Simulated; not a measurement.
# Ta2O5, a composed functional: a self-consistent calculation at fixed positions

Program: an electronic-structure code (development build), plane waves with its own PAW datasets. The cell is strained, with displaced atoms. It was generated, and needn't be a real material.

## Input

Lengths are in Å, energies in eV and positions fractional. Keys for the starting density, mixing and convergence are left out.

```yaml
crystal:
  lattice:
    - [2.6902221, 2.41798455, 0.00394051]
    - [2.68510002, -2.41228902, 0.00298266]
    - [1.87337798, 0.00085934, -5.71185945]
  atoms:
    - { symbol: Ta, position: [0.21048999, 0.21954527, 0.73680254] }
    - { symbol: Ta, position: [0.79222865, 0.77045774, 0.28995778] }
    - { symbol: O, position: [0.36823165, 0.03544232, 0.04465062] }
    - { symbol: O, position: [0.95176753, 0.66120775, 0.93647215] }
    - { symbol: O, position: [0.76076239, 0.4288492, 0.67539212] }
    - { symbol: O, position: [0.60173752, 0.23123565, 0.33546933] }
    - { symbol: O, position: [0.183533, 0.80841089, 0.50192753] }
kpoints:
  mp_grid: { grid: [4, 4, 2], shift: [0, 0, 0] }
magnetization:
  spin_polarized: false
scf:
  occupations: { method: fermi_dirac, width: 0.0377 }
hamiltonian:
  pseudopotentials: { kind: paw }
  xc: { preset: r2scan0, exx: 0.318 }
basis:
  ecutwfc: 500
```

## Result

The hybrid ran on the mesh above. Its free energy and density were then corrected to a 5×5×3 mesh, by adding the change that an r2SCAN run showed between the two meshes.

- Free energy: -22720.0619 eV per cell, -3245.7231 eV per atom (its zero depends on the PAW datasets)
- Valence electrons: 56
- k-points at the start of the run: 20
- Spin: not polarised

Electrons near each atom are the smooth valence density's integral over a sphere (radii in Å: Ta 1.40, O 0.95). The spheres may overlap, only waves up to 11 Å⁻¹ are summed, and the values aren't ionic charges.

| Atom | Electrons |
|---|---|
| Ta 1 | 11.41 |
| Ta 2 | 11.34 |
| O 3 | 5.74 |
| O 4 | 5.73 |
| O 5 | 5.95 |
| O 6 | 5.95 |
| O 7 | 5.82 |

Long-wave Fourier components of the smooth valence density, as its integral over the cell times exp(-iG·r), in electrons:

| h k l | d, Å | Re | Im |
|---|---|---|---|
| 0 0 1 | 5.714 | -3.63 | 1.18 |
| 1 0 0 | 3.514 | 3.48 | 1.14 |
| 0 1 0 | 3.506 | 2.44 | 0.73 |
| 1 0 1 | 3.326 | 10.3 | 3.77 |
| 0 1 1 | 3.321 | 11.1 | -5.71 |
| 0 0 2 | 2.857 | -4.49 | 2.95 |
| 1 0 -1 | 2.744 | -7.57 | -7.80 |
| 0 1 -1 | 2.740 | -5.74 | 6.14 |
| 1 1 1 | 2.660 | -1.37 | -1.10 |
| 1 1 0 | 2.555 | -8.18 | 0.06 |
| 1 0 2 | 2.492 | -3.64 | -6.87 |
| 0 1 2 | 2.490 | -0.48 | 8.76 |
| 1 -1 0 | 2.415 | -0.56 | -16.3 |
| 1 1 2 | 2.290 | -4.36 | -0.33 |

This state isn't known to be the ground state.
